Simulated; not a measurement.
# As4F2, BLYP: a self-consistent calculation at fixed positions

Program: an electronic-structure code (development build), plane waves with its own PAW datasets. The cell is a known structure type with other elements put in, then strained and with its atoms displaced. It was generated, and needn't be a real material.

## Input

Lengths are in Å, energies in eV and positions fractional. Keys for the starting density, mixing and convergence are left out.

```yaml
crystal:
  lattice:
    - [3.741982, 0.005045, 0.101423]
    - [0.005045, 3.805023, -0.110593]
    - [0.207728, -0.22651, 7.574404]
  atoms:
    - { symbol: As, position: [0.993335, 0.554375, 0.316237] }
    - { symbol: As, position: [0.475147, 0.94104, 0.683674] }
    - { symbol: As, position: [0.959861, 0.010314, 0.005622] }
    - { symbol: As, position: [0.513228, 0.429011, 0.984729] }
    - { symbol: F, position: [0.985859, 0.459315, 0.74847] }
    - { symbol: F, position: [0.479687, 0.005212, 0.27249] }
kpoints:
  mp_grid: { grid: [5, 5, 3], shift: [0.5, 0.0, 0.5] }
magnetization:
  spin_polarized: false
scf:
  occupations: { method: fermi_dirac }
  lower_state_search: "off"
hamiltonian:
  pseudopotentials: { kind: paw }
  xc: blyp
basis:
  ecutwfc: 420
```

## Result

- Free energy: -21082.4517 eV per cell, -3513.7419 eV per atom (its zero depends on the PAW datasets)
- Energy extrapolated to zero smearing: -21082.3872 eV per cell
- Valence electrons: 74
- k-points at the start of the run: 38
- Spin: not polarised

Electrons near each atom are the smooth valence density's integral over a sphere (radii in Å: As 1.40, F 0.96). The spheres may overlap, only waves up to 11 Å⁻¹ are summed, and the values aren't ionic charges.

| Atom | Electrons |
|---|---|
| As 1 | 13.44 |
| As 2 | 13.47 |
| As 3 | 14.00 |
| As 4 | 14.01 |
| F 5 | 6.64 |
| F 6 | 6.62 |

Long-wave Fourier components of the smooth valence density, as its integral over the cell times exp(-iG·r), in electrons:

| h k l | d, Å | Re | Im |
|---|---|---|---|
| 0 0 1 | 7.556 | 15.4 | 0.91 |
| 0 1 0 | 3.800 | 1.19 | 0.53 |
| 0 0 2 | 3.778 | -4.44 | 2.89 |
| 1 0 0 | 3.738 | -0.16 | 2.23 |
| 0 1 -1 | 3.478 | -1.08 | -14.2 |
| 1 0 1 | 3.425 | 1.15 | -5.24 |
| 0 1 1 | 3.317 | 1.76 | -2.66 |
| 1 0 -1 | 3.280 | -0.24 | 13.2 |
| 0 1 -2 | 2.762 | 0.20 | 6.12 |
| 1 0 2 | 2.733 | -1.55 | 13.6 |
| 1 1 0 | 2.672 | -9.07 | 0.87 |
| 1 -1 0 | 2.658 | -10.9 | -3.24 |
| 0 1 2 | 2.603 | 2.02 | -20.2 |
| 1 0 -2 | 2.587 | 0.68 | -5.31 |

This state isn't known to be the ground state.
